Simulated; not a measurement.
# Cd3Br, B3LYP: a self-consistent calculation at fixed positions

Program: an electronic-structure code (development build), plane waves with its own PAW datasets. The cell is a known structure type with other elements put in, at an estimated volume, with no exact symmetry. It was generated, and needn't be a real material.

## Input

Lengths are in Å, energies in eV and positions fractional. Keys for the starting density, mixing and convergence are left out.

```yaml
crystal:
  lattice:
    - [4.50477867, 0.01084911, 0.0082212]
    - [0.01084911, 4.51683684, 0.00930358]
    - [0.0082212, 0.00930358, 4.51861445]
  atoms:
    - { symbol: Cd, position: [0.989778, 0.491929, 0.499703] }
    - { symbol: Cd, position: [0.50216, 0.991314, 0.499041] }
    - { symbol: Cd, position: [0.503927, 0.500482, 0.983926] }
    - { symbol: Br, position: [0.007333, 0.001706, 0.993856] }
kpoints:
  mp_grid: { grid: [2, 2, 2], shift: [0, 0, 0] }
magnetization:
  spin_polarized: false
scf:
  occupations: { method: fermi_dirac }
hamiltonian:
  pseudopotentials: { kind: paw }
  xc: b3lyp
basis:
  ecutwfc: 420
```

## Result

The hybrid ran on the mesh above. Its free energy and density were then corrected to a 4×4×4 mesh, by adding the change that a BLYP run showed between the two meshes.

- Free energy: -27598.3332 eV per cell, -6899.5833 eV per atom (its zero depends on the PAW datasets)
- Valence electrons: 67
- k-points at the start of the run: 8
- Spin: not polarised

Electrons near each atom are the smooth valence density's integral over a sphere (radii in Å: Cd 1.40, Br 1.40). The spheres may overlap, only waves up to 11 Å⁻¹ are summed, and the values aren't ionic charges.

| Atom | Electrons |
|---|---|
| Cd 1 | 18.69 |
| Cd 2 | 18.72 |
| Cd 3 | 18.72 |
| Br 4 | 6.17 |

Long-wave Fourier components of the smooth valence density, as its integral over the cell times exp(-iG·r), in electrons:

| h k l | d, Å | Re | Im |
|---|---|---|---|
| 0 0 1 | 4.519 | -11.9 | 1.73 |
| 0 1 0 | 4.517 | -11.8 | 0.07 |
| 1 0 0 | 4.505 | -11.8 | 1.49 |
| 0 1 1 | 3.201 | -10.7 | -1.39 |
| 1 1 0 | 3.197 | -10.6 | -2.76 |
| 1 0 1 | 3.196 | -10.6 | -2.13 |
| 0 1 -1 | 3.188 | -10.6 | 1.30 |
| 1 0 -1 | 3.184 | -10.6 | 0.33 |
| 1 -1 0 | 3.182 | -10.7 | 0.35 |
| 1 1 1 | 2.617 | 38.6 | 2.82 |
| 1 1 -1 | 2.603 | 38.4 | 0.02 |
| 1 -1 -1 | 2.602 | 38.4 | -2.40 |
| 1 -1 1 | 2.601 | 38.4 | 0.39 |
| 0 0 2 | 2.259 | 33.0 | 2.40 |

This state isn't known to be the ground state.
